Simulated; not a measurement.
# Co3SmB2, PBE: a self-consistent calculation at fixed positions

Program: an electronic-structure code (development build), plane waves with its own PAW datasets. The cell matches entry 1540132 of the Crystallography Open Database, at 1.034 times its volume per atom.

## Input

Lengths are in Å, energies in eV and positions fractional. Keys for the starting density, mixing and convergence are left out.

```yaml
crystal:
  lattice:
    - [5.167225, 0.0, 0.0]
    - [-2.583613, 4.474949, 0.0]
    - [0.0, 0.0, 3.02854]
  atoms:
    - { symbol: Co, position: [0.5, 0.0, 0.5] }
    - { symbol: Co, position: [0.5, 0.5, 0.5] }
    - { symbol: Co, position: [0.0, 0.5, 0.5] }
    - { symbol: Sm, position: [0.0, 0.0, 0.0] }
    - { symbol: B, position: [0.3333, 0.6667, 0.0] }
    - { symbol: B, position: [0.6666, 0.3333, 0.0] }
kpoints:
  mp_grid: { grid: [4, 4, 6], shift: [0.0, 0.0, 0.5] }
magnetization:
  spin_polarized: false
scf:
  occupations: { method: fermi_dirac }
  lower_state_search: "off"
hamiltonian:
  pseudopotentials: { kind: paw }
  xc: pbe
basis:
  ecutwfc: 420
```

## Result

- Free energy: -23933.0510 eV per cell, -3988.8418 eV per atom (its zero depends on the PAW datasets)
- Energy extrapolated to zero smearing: -23932.6591 eV per cell
- Valence electrons: 73
- k-points at the start of the run: 21
- Spin: not polarised

Electrons near each atom are the smooth valence density's integral over a sphere (radii in Å: Co 1.39, Sm 1.40, B 1.15). The spheres may overlap, only waves up to 11 Å⁻¹ are summed, and the values aren't ionic charges.

| Atom | Electrons |
|---|---|
| Co 1 | 17.17 |
| Co 2 | 17.17 |
| Co 3 | 17.17 |
| Sm 4 | 13.84 |
| B 5 | 2.86 |
| B 6 | 2.86 |

Long-wave Fourier components of the smooth valence density, as its integral over the cell times exp(-iG·r), in electrons:

| h k l | d, Å | Re | Im |
|---|---|---|---|
| 0 1 0 | 4.475 | -5.07 | 0.00 |
| 1 0 0 | 4.475 | -5.07 | 0.00 |
| 1 -1 0 | 4.475 | -5.07 | 0.00 |
| 0 0 1 | 3.029 | -26.5 | 0.00 |
| 1 1 0 | 2.584 | -2.29 | 0.00 |
| 1 -2 0 | 2.584 | -2.29 | 0.00 |
| 2 -1 0 | 2.584 | -2.29 | 0.00 |
| 0 1 1 | 2.508 | 17.4 | 0.00 |
| 0 1 -1 | 2.508 | 17.4 | 0.00 |
| 1 -1 1 | 2.508 | 17.4 | 0.00 |
| 1 -1 -1 | 2.508 | 17.4 | 0.00 |
| 1 0 1 | 2.508 | 17.4 | 0.00 |
| 1 0 -1 | 2.508 | 17.4 | 0.00 |
| 0 2 0 | 2.237 | 36.6 | 0.00 |

This state isn't known to be the ground state.
